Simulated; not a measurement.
# Hf4Si4Pd4, PBE: a self-consistent calculation at fixed positions

Program: an electronic-structure code (development build), plane waves with its own PAW datasets. The cell is strained, with displaced atoms. It was generated, and needn't be a real material.

## Input

Lengths are in Å, energies in eV and positions fractional. Keys for the starting density, mixing and convergence are left out.

```yaml
crystal:
  lattice:
    - [6.735261, 0.001917, 0.000348]
    - [0.00113, 3.969341, -0.001454]
    - [0.0004, -0.002839, 7.756177]
  atoms:
    - { symbol: Hf, position: [0.024246, 0.15481, 0.183429] }
    - { symbol: Hf, position: [0.445802, 0.72327, 0.669917] }
    - { symbol: Hf, position: [0.502945, 0.29524, 0.30837] }
    - { symbol: Hf, position: [0.924692, 0.70771, 0.857028] }
    - { symbol: Si, position: [0.784411, 0.180059, 0.625162] }
    - { symbol: Si, position: [0.746833, 0.711514, 0.116508] }
    - { symbol: Si, position: [0.309991, 0.279085, 0.852696] }
    - { symbol: Si, position: [0.260545, 0.686093, 0.366711] }
    - { symbol: Pd, position: [0.115273, 0.244845, 0.520892] }
    - { symbol: Pd, position: [0.34282, 0.746347, 0.041331] }
    - { symbol: Pd, position: [0.668719, 0.16937, 0.969885] }
    - { symbol: Pd, position: [0.859401, 0.671777, 0.462736] }
kpoints:
  mp_grid: { grid: [3, 5, 3], shift: [0.5, 0.0, 0.0] }
magnetization:
  spin_polarized: false
scf:
  occupations: { method: fermi_dirac }
  lower_state_search: "off"
hamiltonian:
  pseudopotentials: { kind: paw }
  xc: pbe
basis:
  ecutwfc: 420
```

## Result

- Free energy: -93325.7612 eV per cell, -7777.1468 eV per atom (its zero depends on the PAW datasets)
- Energy extrapolated to zero smearing: -93325.6676 eV per cell
- Valence electrons: 192
- k-points at the start of the run: 23
- Spin: not polarised

Electrons near each atom are the smooth valence density's integral over a sphere (radii in Å: Hf 1.40, Si 1.40, Pd 1.40). The spheres may overlap, only waves up to 11 Å⁻¹ are summed, and the values aren't ionic charges.

| Atom | Electrons |
|---|---|
| Hf 1 | 23.93 |
| Hf 2 | 23.98 |
| Hf 3 | 24.04 |
| Hf 4 | 24.07 |
| Si 5 | 3.66 |
| Si 6 | 4.08 |
| Si 7 | 3.62 |
| Si 8 | 3.95 |
| Pd 9 | 17.63 |
| Pd 10 | 17.49 |
| Pd 11 | 17.71 |
| Pd 12 | 17.55 |

Long-wave Fourier components of the smooth valence density, as the integral over the cell of the density times exp(-iG·r), in electrons:

| h k l | d, Å | Re | Im |
|---|---|---|---|
| 0 0 1 | 7.756 | 4.16 | -7.09 |
| 1 0 0 | 6.735 | 3.37 | 2.30 |
| 1 0 1 | 5.086 | -3.84 | 5.71 |
| 1 0 -1 | 5.085 | 7.91 | 10.5 |
| 0 1 0 | 3.969 | -3.51 | 3.52 |
| 0 0 2 | 3.878 | 6.27 | 1.97 |
| 0 1 -1 | 3.535 | 63.9 | 13.8 |
| 0 1 1 | 3.533 | -32.4 | -1.76 |
| 1 1 0 | 3.421 | 7.17 | -3.46 |
| 1 -1 0 | 3.419 | 9.34 | 1.50 |
| 2 0 0 | 3.368 | 43.9 | 23.3 |
| 1 0 2 | 3.361 | -14.1 | 11.8 |
| 1 0 -2 | 3.361 | 38.0 | -0.72 |
| 1 1 -1 | 3.130 | 19.5 | 27.2 |

This state isn't known to be the ground state.
